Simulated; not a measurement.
# In2Br6Cl, PBE: a self-consistent calculation at fixed positions

Program: an electronic-structure code (development build), plane waves with its own PAW datasets. The cell is a crystal's, with a point defect. It was generated, and needn't be a real material.

## Input

Lengths are in Å, energies in eV and positions fractional. Keys for the starting density, mixing and convergence are left out.

```yaml
crystal:
  lattice:
    - [6.877507, 0.001895, 0.064109]
    - [3.437094, -6.150379, 0.108362]
    - [2.173085, 0.082843, -6.248373]
  atoms:
    - { symbol: In, position: [0.179112, 0.67932, 0.991225] }
    - { symbol: In, position: [0.845239, 0.319251, 0.007895] }
    - { symbol: Br, position: [0.230909, 0.995028, 0.767974] }
    - { symbol: Br, position: [0.760105, 0.009492, 0.238733] }
    - { symbol: Br, position: [0.930173, 0.645458, 0.748035] }
    - { symbol: Br, position: [0.437878, 0.628333, 0.239892] }
    - { symbol: Br, position: [0.059047, 0.344641, 0.257198] }
    - { symbol: Br, position: [0.568835, 0.348895, 0.771604] }
    - { symbol: Cl, position: [0.53201, 0.034962, 0.953553] }
kpoints:
  mp_grid: { grid: [3, 3, 3], shift: [0.0, 0.5, 0.5] }
magnetization:
  spin_polarized: false
scf:
  occupations: { method: fermi_dirac }
  lower_state_search: "off"
hamiltonian:
  pseudopotentials: { kind: paw }
  xc: pbe
basis:
  ecutwfc: 420
```

## Result

- Free energy: -28977.5663 eV per cell, -3219.7296 eV per atom (its zero depends on the PAW datasets)
- Energy extrapolated to zero smearing: -28977.4721 eV per cell
- Valence electrons: 75
- k-points at the start of the run: 14
- Spin: not polarised

Electrons near each atom are the smooth valence density's integral over a sphere (radii in Å: In 1.40, Br 1.40, Cl 1.28). The spheres may overlap, only waves up to 11 Å⁻¹ are summed, and the values aren't ionic charges.

| Atom | Electrons |
|---|---|
| In 1 | 11.30 |
| In 2 | 11.35 |
| Br 3 | 6.09 |
| Br 4 | 6.06 |
| Br 5 | 6.02 |
| Br 6 | 6.07 |
| Br 7 | 6.05 |
| Br 8 | 6.07 |
| Cl 9 | 6.20 |

Long-wave Fourier components of the smooth valence density, as its integral over the cell times exp(-iG·r), in electrons:

| h k l | d, Å | Re | Im |
|---|---|---|---|
| 0 0 1 | 6.267 | 29.6 | 1.63 |
| 0 1 0 | 6.150 | -6.00 | -2.19 |
| 1 1 0 | 5.777 | 8.74 | 1.37 |
| 1 0 0 | 5.740 | 6.09 | 0.93 |
| 1 0 1 | 5.032 | 6.48 | -0.99 |
| 1 1 1 | 4.973 | 6.74 | -0.48 |
| 0 1 -1 | 4.447 | -1.37 | -2.98 |
| 0 1 1 | 4.334 | -4.46 | 0.42 |
| 1 1 -1 | 3.768 | 8.14 | 2.60 |
| 1 0 -1 | 3.723 | 1.45 | 1.23 |
| 1 2 0 | 3.482 | -19.5 | 3.53 |
| 1 -1 0 | 3.458 | -19.9 | 1.15 |
| 2 1 1 | 3.365 | 19.8 | -3.64 |
| 1 -1 1 | 3.307 | 0.02 | -0.77 |

This state isn't known to be the ground state.
